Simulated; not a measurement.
# CrSe4SnCu2, PBE +U: a self-consistent calculation at fixed positions

Program: an electronic-structure code (development build), plane waves with its own PAW datasets. The cell is a known structure type with other elements put in, at an estimated volume. It was generated, and needn't be a real material.

## Input

Lengths are in Å, energies in eV and positions fractional. Keys for the starting density, mixing and convergence are left out.

```yaml
crystal:
  lattice:
    - [0.0, 5.702223, 0.0]
    - [5.702223, 0.0, 0.0]
    - [2.851112, 2.851112, -5.69186]
  atoms:
    - { symbol: Cr, position: [0.0, 0.0, 0.0] }
    - { symbol: Se, position: [0.3702, 0.3702, 0.7384] }
    - { symbol: Se, position: [0.6298, 0.1086, 0.2616] }
    - { symbol: Se, position: [0.8914, 0.8914, 0.7384] }
    - { symbol: Se, position: [0.1086, 0.6298, 0.2616] }
    - { symbol: Sn, position: [0.5, 0.5, 0.0] }
    - { symbol: Cu, position: [0.75, 0.25, 0.5] }
    - { symbol: Cu, position: [0.25, 0.75, 0.5] }
kpoints:
  mp_grid: { grid: [4, 4, 3], shift: [0.5, 0.5, 0.0] }
magnetization:
  spin_polarized: true
scf:
  occupations: { method: fermi_dirac, width: 0.041 }
hamiltonian:
  pseudopotentials: { kind: paw }
  xc: pbe
  hubbard:
    projectors: all-electron-ortho-atomic
    sites:
      - { species: Cr, l: d, u_eff: 4.24 }
      - { species: Cu, l: d, u_eff: 6.97 }
    double_counting: amf
basis:
  ecutwfc: 420
```

## Result

- Free energy: -44532.3462 eV per cell, -5566.5433 eV per atom (its zero depends on the PAW datasets)
- Energy extrapolated to zero smearing: -44532.3462 eV per cell
- Valence electrons: 130
- k-points at the start of the run: 24 (the crystal's symmetry wasn't imposed)
- Spin: collinear
- Total spin moment of the cell: about 0.0 μB

Electrons near each atom are the smooth valence density's integral over a sphere (radii in Å: Cr 1.40, Se 1.40, Sn 1.40, Cu 1.40). The spheres may overlap, only waves up to 11 Å⁻¹ are summed, and the values aren't ionic charges. The spin moments are the program's own, from other spheres that don't overlap.

| Atom | Electrons | Spin moment, μB |
|---|---|---|
| Cr 1 | 13.24 | 0.00 |
| Se 2 | 15.19 | 0.01 |
| Se 3 | 15.19 | -0.01 |
| Se 4 | 15.19 | -0.01 |
| Se 5 | 15.19 | 0.01 |
| Sn 6 | 12.30 | 0.00 |
| Cu 7 | 18.59 | -0.01 |
| Cu 8 | 18.59 | 0.01 |

Long-wave Fourier components of the smooth valence density, as its integral over the cell times exp(-iG·r), in electrons:

| h k l | d, Å | Re | Im |
|---|---|---|---|
| 0 0 1 | 5.692 | -15.3 | 0.00 |
| 0 1 1 | 5.098 | 3.25 | -0.01 |
| 1 0 1 | 5.098 | 3.24 | 0.00 |
| 0 1 0 | 5.098 | 3.25 | -0.01 |
| 1 0 0 | 5.098 | 3.25 | 0.00 |
| 1 -1 0 | 4.032 | -11.5 | 0.01 |
| 1 1 1 | 4.032 | -11.5 | -0.01 |
| 1 1 2 | 3.290 | 48.9 | -45.8 |
| 1 -1 1 | 3.290 | 48.9 | 45.8 |
| 1 -1 -1 | 3.290 | 48.9 | -45.8 |
| 1 1 0 | 3.290 | 48.9 | 45.8 |
| 0 1 2 | 3.159 | -1.07 | -0.01 |
| 1 0 2 | 3.159 | -1.07 | 0.00 |
| 0 1 -1 | 3.159 | -1.07 | -0.01 |

This state isn't known to be the ground state.
